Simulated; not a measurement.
# I2Cl4Rb2Pd, PBE: a self-consistent calculation at fixed positions

Program: an electronic-structure code (development build), plane waves with its own PAW datasets. The cell is a known structure type with other elements put in, then strained and with its atoms displaced. It was generated, and needn't be a real material.

## Input

Lengths are in Å, energies in eV and positions fractional. Keys for the starting density, mixing and convergence are left out.

```yaml
crystal:
  lattice:
    - [-3.964964, 4.197479, 4.352243]
    - [4.168057, -4.153402, 4.496323]
    - [3.842765, 4.031203, -4.312306]
  atoms:
    - { symbol: I, position: [0.319475, 0.316396, 0.966096] }
    - { symbol: I, position: [0.639693, 0.6701, 0.013843] }
    - { symbol: Cl, position: [0.211588, 0.217167, 0.378898] }
    - { symbol: Cl, position: [0.262292, 0.836741, 0.046679] }
    - { symbol: Cl, position: [0.838638, 0.803156, 0.590142] }
    - { symbol: Cl, position: [0.787035, 0.15584, 0.975351] }
    - { symbol: Rb, position: [0.7715, 0.241106, 0.468914] }
    - { symbol: Rb, position: [0.227273, 0.777902, 0.49866] }
    - { symbol: Pd, position: [0.978036, 0.967147, 0.984018] }
kpoints:
  mp_grid: { grid: [3, 3, 3], shift: [0.0, 0.5, 0.5] }
magnetization:
  spin_polarized: false
scf:
  occupations: { method: fermi_dirac }
  lower_state_search: "off"
hamiltonian:
  pseudopotentials: { kind: paw }
  xc: pbe
basis:
  ecutwfc: 420
```

## Result

- Free energy: -32860.1686 eV per cell, -3651.1298 eV per atom (its zero depends on the PAW datasets)
- Energy extrapolated to zero smearing: -32860.1671 eV per cell
- Valence electrons: 98
- k-points at the start of the run: 14
- Spin: not polarised

Electrons near each atom are the smooth valence density's integral over a sphere (radii in Å: I 1.40, Cl 1.28, Rb 1.40, Pd 1.40). The spheres may overlap, only waves up to 11 Å⁻¹ are summed, and the values aren't ionic charges.

| Atom | Electrons |
|---|---|
| I 1 | 15.03 |
| I 2 | 15.04 |
| Cl 3 | 6.24 |
| Cl 4 | 6.18 |
| Cl 5 | 6.27 |
| Cl 6 | 6.28 |
| Rb 7 | 7.43 |
| Rb 8 | 7.44 |
| Pd 9 | 17.48 |

Long-wave Fourier components of the smooth valence density, as its integral over the cell times exp(-iG·r), in electrons:

| h k l | d, Å | Re | Im |
|---|---|---|---|
| 0 1 0 | 6.074 | 13.8 | 2.56 |
| 1 0 0 | 6.055 | 7.62 | -0.76 |
| 0 1 -1 | 5.990 | 7.22 | 1.73 |
| 1 -1 0 | 5.825 | 33.4 | 1.10 |
| 1 0 -1 | 5.801 | 0.03 | -1.44 |
| 0 0 1 | 5.650 | 32.5 | 0.27 |
| 1 1 -1 | 4.421 | 11.8 | 0.48 |
| 1 -1 1 | 4.113 | 34.1 | 8.17 |
| 1 -1 -1 | 4.001 | 33.5 | 0.06 |
| 0 2 -1 | 3.566 | 14.0 | -0.94 |
| 1 1 0 | 3.551 | 11.2 | 2.26 |
| 2 0 -1 | 3.478 | 15.3 | -1.31 |
| 1 -2 1 | 3.430 | 1.71 | -0.59 |
| 1 1 -2 | 3.416 | 18.4 | 1.85 |

This state isn't known to be the ground state.
